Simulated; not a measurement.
# S6PdTa2, PBE: a self-consistent calculation at fixed positions

Program: an electronic-structure code (development build), plane waves with its own PAW datasets. The cell matches entry 4344384 of the Crystallography Open Database, at 0.982 times its volume per atom.

## Input

Lengths are in Å, energies in eV and positions fractional. Keys for the starting density, mixing and convergence are left out.

```yaml
crystal:
  lattice:
    - [0.0, 3.252243, 0.0]
    - [5.857913, -1.626121, 0.0]
    - [-1.563124, 1.626121, -8.931888]
  atoms:
    - { symbol: S, position: [0.01129, 0.78154, 0.75896] }
    - { symbol: S, position: [0.98871, 0.21846, 0.24104] }
    - { symbol: Pd, position: [0.0, 0.0, 0.0] }
    - { symbol: S, position: [0.78096, 0.68914, 0.12722] }
    - { symbol: S, position: [0.21904, 0.31086, 0.87278] }
    - { symbol: Ta, position: [0.31514, 0.92395, 0.29367] }
    - { symbol: Ta, position: [0.68486, 0.07605, 0.70633] }
    - { symbol: S, position: [0.34127, 0.22245, 0.53991] }
    - { symbol: S, position: [0.65873, 0.77755, 0.46009] }
kpoints:
  mp_grid: { grid: [6, 3, 2], shift: [0.0, 0.5, 0.5] }
magnetization:
  spin_polarized: false
scf:
  occupations: { method: fermi_dirac }
  lower_state_search: "off"
hamiltonian:
  pseudopotentials: { kind: paw }
  xc: pbe
basis:
  ecutwfc: 420
```

## Result

- Free energy: -32257.2205 eV per cell, -3584.1356 eV per atom (its zero depends on the PAW datasets)
- Energy extrapolated to zero smearing: -32257.1915 eV per cell
- Valence electrons: 80
- k-points at the start of the run: 18
- Spin: not polarised

Electrons near each atom are the smooth valence density's integral over a sphere (radii in Å: S 1.32, Pd 1.40, Ta 1.40). The spheres may overlap, only waves up to 11 Å⁻¹ are summed, and the values aren't ionic charges.

| Atom | Electrons |
|---|---|
| S 1 | 5.45 |
| S 2 | 5.45 |
| Pd 3 | 17.57 |
| S 4 | 5.48 |
| S 5 | 5.48 |
| Ta 6 | 11.34 |
| Ta 7 | 11.34 |
| S 8 | 5.46 |
| S 9 | 5.46 |

Long-wave Fourier components of the smooth valence density, as its integral over the cell times exp(-iG·r), in electrons:

| h k l | d, Å | Re | Im |
|---|---|---|---|
| 0 0 1 | 8.932 | 8.23 | 0.00 |
| 0 1 0 | 5.770 | 34.3 | 0.00 |
| 0 1 -1 | 5.279 | -1.53 | 0.00 |
| 0 1 1 | 4.506 | 14.3 | 0.00 |
| 0 0 2 | 4.466 | -2.27 | 0.00 |
| 0 1 -2 | 3.869 | 2.29 | 0.00 |
| 0 1 2 | 3.269 | -0.11 | 0.00 |
| 1 0 0 | 3.108 | 10.1 | 0.00 |
| 1 -1 1 | 3.108 | 10.1 | 0.00 |
| 1 0 1 | 3.059 | 10.7 | 0.00 |
| 1 -1 0 | 3.059 | 10.7 | 0.00 |
| 0 0 3 | 2.977 | 12.6 | 0.00 |
| 0 2 -1 | 2.895 | 5.01 | 0.00 |
| 0 2 0 | 2.885 | 5.93 | 0.00 |

This state isn't known to be the ground state.
